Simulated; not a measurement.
# Gd2, PBE: a self-consistent calculation at fixed positions

Program: an electronic-structure code (development build), plane waves with its own PAW datasets. The cell matches entry 1522526 of the Crystallography Open Database, at 1.039 times its volume per atom.

## Input

Lengths are in Å, energies in eV and positions fractional. Keys for the starting density, mixing and convergence are left out.

```yaml
crystal:
  lattice:
    - [0.0, 4.10178218, 0.0]
    - [2.05089109, -2.05089109, 2.05089109]
    - [-4.10178218, 0.0, 4.10178218]
  atoms:
    - { symbol: Gd, position: [0.0, 0.0, 0.0], spin: 7.0 }
    - { symbol: Gd, position: [0.5, 0.0, 0.5], spin: -7.0 }
kpoints:
  mp_grid: { grid: [5, 6, 3], shift: [0.5, 0.0, 0.5] }
magnetization:
  spin_polarized: true
scf:
  occupations: { method: fermi_dirac }
hamiltonian:
  pseudopotentials: { kind: paw }
  xc: pbe
basis:
  ecutwfc: 420
```

## Result

- Free energy: -18664.3148 eV per cell, -9332.1574 eV per atom (its zero depends on the PAW datasets)
- Energy extrapolated to zero smearing: -18664.2192 eV per cell
- Valence electrons: 36
- k-points at the start of the run: 32
- Spin: collinear
- Total spin moment of the cell: about 0.0 μB

Electrons near each atom are the smooth valence density's integral over a sphere (radii in Å: Gd 1.40). The spheres may overlap, only waves up to 11 Å⁻¹ are summed, and the values aren't ionic charges. The spin moments are the program's own, from other spheres that don't overlap.

| Atom | Electrons | Spin moment, μB |
|---|---|---|
| Gd 1 | 15.71 | 7.20 |
| Gd 2 | 15.71 | -7.20 |

Long-wave Fourier components of the smooth valence density, as its integral over the cell times exp(-iG·r), in electrons:

| h k l | d, Å | Re | Im |
|---|---|---|---|
| 0 0 2 | 2.900 | 20.1 | 0.00 |
| 0 1 0 | 2.900 | 20.1 | 0.00 |
| 1 0 1 | 2.900 | 20.1 | 0.00 |
| 1 0 -1 | 2.900 | 20.1 | 0.00 |
| 1 -1 1 | 2.900 | 20.1 | 0.00 |
| 1 -1 -1 | 2.900 | 20.1 | 0.00 |
| 0 1 2 | 2.051 | 13.8 | 0.00 |
| 0 1 -2 | 2.051 | 13.8 | 0.00 |
| 2 -1 0 | 2.051 | 13.8 | 0.00 |
| 1 0 3 | 1.675 | 9.42 | 0.00 |
| 1 1 1 | 1.675 | 9.42 | 0.00 |
| 1 -2 -1 | 1.675 | 9.42 | 0.00 |
| 1 -1 -3 | 1.675 | 9.42 | 0.00 |
| 1 0 -3 | 1.675 | 9.42 | 0.00 |

This state isn't known to be the ground state.
